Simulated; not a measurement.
# AlP, r2SCAN: a self-consistent calculation at fixed positions

Program: an electronic-structure code (development build), plane waves with its own PAW datasets. The cell is a known structure type with other elements put in, then strained and with its atoms displaced. It was generated, and needn't be a real material.

## Input

Lengths are in Å, energies in eV and positions fractional. Keys for the starting density, mixing and convergence are left out.

```yaml
crystal:
  lattice:
    - [-0.023827, 2.733, 2.747261]
    - [2.642765, 0.025983, 2.697451]
    - [2.661034, 2.701459, 0.007714]
  atoms:
    - { symbol: Al, position: [0.014986, 0.974347, 0.976145] }
    - { symbol: P, position: [0.272404, 0.24155, 0.228687] }
kpoints:
  mp_grid: { grid: [6, 6, 6], shift: [0.5, 0.5, 0.0] }
magnetization:
  spin_polarized: false
scf:
  occupations: { method: gaussian, width: 0.0222 }
  lower_state_search: "off"
hamiltonian:
  pseudopotentials: { kind: paw }
  xc: r2scan
basis:
  ecutwfc: 500
```

## Result

- Free energy: -1300.9803 eV per cell, -650.4902 eV per atom (its zero depends on the PAW datasets)
- Energy extrapolated to zero smearing: -1300.9803 eV per cell
- Valence electrons: 8
- k-points at the start of the run: 108
- Spin: not polarised

Electrons near each atom are the smooth valence density's integral over a sphere (radii in Å: Al 1.40, P 1.39). The spheres may overlap, only waves up to 11 Å⁻¹ are summed, and the values aren't ionic charges.

| Atom | Electrons |
|---|---|
| Al 1 | 2.41 |
| P 2 | 4.87 |

Long-wave Fourier components of the smooth valence density, as the integral over the cell of the density times exp(-iG·r), in electrons:

| h k l | d, Å | Re | Im |
|---|---|---|---|
| 1 0 0 | 3.152 | 0.29 | -2.15 |
| 1 1 1 | 3.115 | 0.46 | 2.16 |
| 0 0 1 | 3.104 | 0.82 | -1.94 |
| 0 1 0 | 3.076 | 0.63 | -1.91 |
| 1 1 0 | 2.718 | -1.15 | 0.15 |
| 1 0 1 | 2.704 | -1.14 | 0.02 |
| 0 1 1 | 2.664 | -1.09 | -0.16 |
| 2 1 1 | 1.937 | 0.10 | -0.03 |
| 1 0 -1 | 1.917 | 0.04 | -0.01 |
| 1 1 2 | 1.896 | 0.04 | -0.01 |
| 1 2 1 | 1.888 | 0.02 | -0.03 |
| 2 1 0 | 1.652 | -0.23 | -0.15 |
| 2 0 1 | 1.642 | -0.23 | -0.17 |
| 2 2 1 | 1.637 | -0.21 | 0.15 |

This state isn't known to be the ground state.
